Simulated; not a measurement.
# Sb2GaCe, r2SCAN with spin-orbit coupling: a self-consistent calculation at fixed positions

Program: an electronic-structure code (development build), plane waves with its own PAW datasets. The cell is a known structure type with other elements put in, at an estimated volume. It was generated, and needn't be a real material.

## Input

Lengths are in Å, energies in eV and positions fractional. Keys for the starting density, mixing and convergence are left out.

```yaml
crystal:
  lattice:
    - [3.915667, 0.0, 0.0]
    - [-1.957834, 3.391068, 0.0]
    - [-1.957834, 1.130356, 6.485538]
  atoms:
    - { symbol: Sb, position: [0.2417, 0.7583, 0.7251] }
    - { symbol: Sb, position: [0.7583, 0.2417, 0.2749] }
    - { symbol: Ga, position: [0.5, 0.5, 0.5] }
    - { symbol: Ce, position: [0.0, 0.0, 0.0] }
kpoints:
  mp_grid: { grid: [5, 5, 3], shift: [0.5, 0.5, 0.5] }
magnetization:
  noncollinear: true
  spin_orbit: true
scf:
  occupations: { method: fermi_dirac }
hamiltonian:
  pseudopotentials: { kind: paw_fr }
  xc: r2scan
basis:
  ecutwfc: 500
```

## Result

- Free energy: -23339.0250 eV per cell, -5834.7563 eV per atom (its zero depends on the PAW datasets)
- Energy extrapolated to zero smearing: -23338.9503 eV per cell
- Valence electrons: 55
- k-points at the start of the run: 24
- Spin: spinor wavefunctions, with every site's spin moment under 0.01 μB

Electrons near each atom are the smooth valence density's integral over a sphere (radii in Å: Sb 1.40, Ga 1.40, Ce 1.40). The spheres may overlap, only waves up to 11 Å⁻¹ are summed, and the values aren't ionic charges.

| Atom | Electrons |
|---|---|
| Sb 1 | 13.54 |
| Sb 2 | 13.54 |
| Ga 3 | 12.20 |
| Ce 4 | 9.59 |

Long-wave Fourier components of the smooth valence density, as the integral over the cell of the density times exp(-iG·r), in electrons:

| h k l | d, Å | Re | Im |
|---|---|---|---|
| 0 0 1 | 6.486 | -6.32 | 0.00 |
| 1 0 0 | 3.341 | -3.26 | 0.00 |
| 0 1 0 | 3.341 | -3.26 | 0.00 |
| 1 -1 -1 | 3.341 | -3.25 | 0.00 |
| 0 0 2 | 3.243 | -3.45 | 0.00 |
| 1 0 -1 | 3.202 | -4.33 | 0.00 |
| 0 1 1 | 3.202 | -4.33 | 0.00 |
| 1 -1 0 | 3.202 | -4.32 | 0.00 |
| 0 1 -1 | 2.782 | 29.0 | 0.00 |
| 1 0 1 | 2.782 | 29.0 | 0.00 |
| 1 -1 -2 | 2.782 | 29.0 | 0.00 |
| 0 1 2 | 2.557 | -1.06 | 0.00 |
| 1 0 -2 | 2.557 | -1.06 | 0.00 |
| 1 -1 1 | 2.557 | -1.05 | 0.00 |

This state isn't known to be the ground state. An open f shell has many self-consistent states, and a run often ends in a higher one.
